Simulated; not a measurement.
# F10Ag2B2, PBEsol: a self-consistent calculation at fixed positions

Program: an electronic-structure code (development build), plane waves with its own PAW datasets. The cell is strained, with displaced atoms. It was generated, and needn't be a real material.

## Input

Lengths are in Å, energies in eV and positions fractional. Keys for the starting density, mixing and convergence are left out.

```yaml
crystal:
  lattice:
    - [6.394101, -0.016445, -0.018281]
    - [-0.016445, 6.546628, 0.069013]
    - [-0.010946, 0.041324, 4.01585]
  atoms:
    - { symbol: F, position: [0.355176, 0.593326, 0.277148] }
    - { symbol: F, position: [0.902593, 0.344873, 0.166454] }
    - { symbol: F, position: [0.180622, 0.905212, 0.194205] }
    - { symbol: F, position: [0.587259, 0.203496, 0.222821] }
    - { symbol: F, position: [0.685619, 0.400995, 0.8383] }
    - { symbol: F, position: [0.084068, 0.677468, 0.772433] }
    - { symbol: F, position: [0.823354, 0.081074, 0.781856] }
    - { symbol: F, position: [0.418609, 0.800978, 0.797411] }
    - { symbol: F, position: [0.256876, 0.247154, 0.719967] }
    - { symbol: F, position: [0.766938, 0.765052, 0.297037] }
    - { symbol: Ag, position: [0.253732, 0.252532, 0.21633] }
    - { symbol: Ag, position: [0.765777, 0.770357, 0.792925] }
    - { symbol: B, position: [0.260316, 0.745413, 0.984347] }
    - { symbol: B, position: [0.759047, 0.259569, 0.028088] }
kpoints:
  mp_grid: { grid: [3, 3, 5], shift: [0.0, 0.0, 0.5] }
magnetization:
  spin_polarized: false
scf:
  occupations: { method: methfessel_paxton, width: 0.0547 }
  lower_state_search: "off"
hamiltonian:
  pseudopotentials: { kind: paw }
  xc: pbesol
basis:
  ecutwfc: 420
```

## Result

- Free energy: -23352.8415 eV per cell, -1668.0601 eV per atom (its zero depends on the PAW datasets)
- Energy extrapolated to zero smearing: -23352.8410 eV per cell
- Valence electrons: 114
- k-points at the start of the run: 23
- Spin: not polarised

Electrons near each atom are the smooth valence density's integral over a sphere (radii in Å: F 0.96, Ag 1.40, B 1.15). The spheres may overlap, only waves up to 11 Å⁻¹ are summed, and the values aren't ionic charges.

| Atom | Electrons |
|---|---|
| F 1 | 6.68 |
| F 2 | 6.98 |
| F 3 | 6.78 |
| F 4 | 6.85 |
| F 5 | 6.94 |
| F 6 | 6.77 |
| F 7 | 6.74 |
| F 8 | 6.88 |
| F 9 | 6.68 |
| F 10 | 6.68 |
| Ag 11 | 18.03 |
| Ag 12 | 18.14 |
| B 13 | 5.26 |
| B 14 | 7.35 |

Long-wave Fourier components of the smooth valence density, as its integral over the cell times exp(-iG·r), in electrons:

| h k l | d, Å | Re | Im |
|---|---|---|---|
| 0 1 0 | 6.545 | 0.14 | 0.50 |
| 1 0 0 | 6.394 | 0.42 | 1.37 |
| 1 -1 0 | 4.585 | 17.3 | -1.02 |
| 1 1 0 | 4.562 | -14.0 | 4.23 |
| 0 0 1 | 4.015 | 19.4 | -0.19 |
| 0 1 1 | 3.455 | -23.7 | 0.43 |
| 1 0 -1 | 3.409 | 24.0 | 0.47 |
| 1 0 1 | 3.392 | -20.6 | 7.40 |
| 0 1 -1 | 3.391 | 23.3 | -5.70 |
| 0 2 0 | 3.273 | -45.4 | 6.41 |
| 2 0 0 | 3.197 | -41.4 | 6.82 |
| 1 -1 -1 | 3.049 | -1.74 | -2.57 |
| 1 1 1 | 3.030 | 0.86 | -5.50 |
| 1 1 -1 | 2.998 | 6.18 | -3.46 |

This state isn't known to be the ground state.
